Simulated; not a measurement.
# Ir4Si2, r2SCAN: a self-consistent calculation at fixed positions

Program: an electronic-structure code (development build), plane waves with its own PAW datasets. The cell is a known structure type with other elements put in, at an estimated volume. It was generated, and needn't be a real material.

## Input

Lengths are in Å, energies in eV and positions fractional. Keys for the starting density, mixing and convergence are left out.

```yaml
crystal:
  lattice:
    - [-2.85864082, 2.85864082, 2.40523267]
    - [2.85864082, -2.85864082, 2.40523267]
    - [2.85864082, 2.85864082, -2.40523267]
  atoms:
    - { symbol: Ir, position: [0.417, 0.417, 0.334] }
    - { symbol: Ir, position: [0.583, 0.917, 0.0] }
    - { symbol: Ir, position: [0.083, 0.083, 0.666] }
    - { symbol: Ir, position: [0.917, 0.583, 0.0] }
    - { symbol: Si, position: [0.0, 0.5, 0.5] }
    - { symbol: Si, position: [0.5, 0.0, 0.5] }
kpoints:
  mp_grid: { grid: [5, 5, 5], shift: [0.5, 0.5, 0.5] }
magnetization:
  spin_polarized: false
scf:
  occupations: { method: fermi_dirac }
  lower_state_search: "off"
hamiltonian:
  pseudopotentials: { kind: paw }
  xc: r2scan
basis:
  ecutwfc: 500
```

## Result

- Free energy: -49074.2095 eV per cell, -8179.0349 eV per atom (its zero depends on the PAW datasets)
- Energy extrapolated to zero smearing: -49074.1430 eV per cell
- Valence electrons: 76
- k-points at the start of the run: 18
- Spin: not polarised

Electrons near each atom are the smooth valence density's integral over a sphere (radii in Å: Ir 1.40, Si 1.40). The spheres may overlap, only waves up to 11 Å⁻¹ are summed, and the values aren't ionic charges.

| Atom | Electrons |
|---|---|
| Ir 1 | 16.31 |
| Ir 2 | 16.31 |
| Ir 3 | 16.31 |
| Ir 4 | 16.31 |
| Si 5 | 4.67 |
| Si 6 | 4.67 |

Long-wave Fourier components of the smooth valence density, as the integral over the cell of the density times exp(-iG·r), in electrons:

| h k l | d, Å | Re | Im |
|---|---|---|---|
| 0 0 1 | 4.043 | 8.46 | 0.00 |
| 1 -1 0 | 4.043 | 8.46 | 0.00 |
| 1 -1 1 | 2.859 | -17.4 | 0.00 |
| 1 -1 -1 | 2.859 | -17.4 | 0.00 |
| 1 1 -1 | 2.405 | -30.0 | 0.00 |
| 0 1 1 | 2.258 | 0.00 | 21.0 |
| 0 1 -2 | 2.258 | 0.00 | 21.0 |
| 1 0 1 | 2.258 | 0.00 | 21.0 |
| 1 0 -2 | 2.258 | 0.00 | 21.0 |
| 1 -2 0 | 2.258 | 0.00 | 21.0 |
| 1 -2 1 | 2.258 | 0.00 | 21.0 |
| 2 -1 0 | 2.258 | 0.00 | -21.0 |
| 2 -1 -1 | 2.258 | 0.00 | -21.0 |
| 0 2 -1 | 2.067 | -6.10 | 0.00 |

This state isn't known to be the ground state.
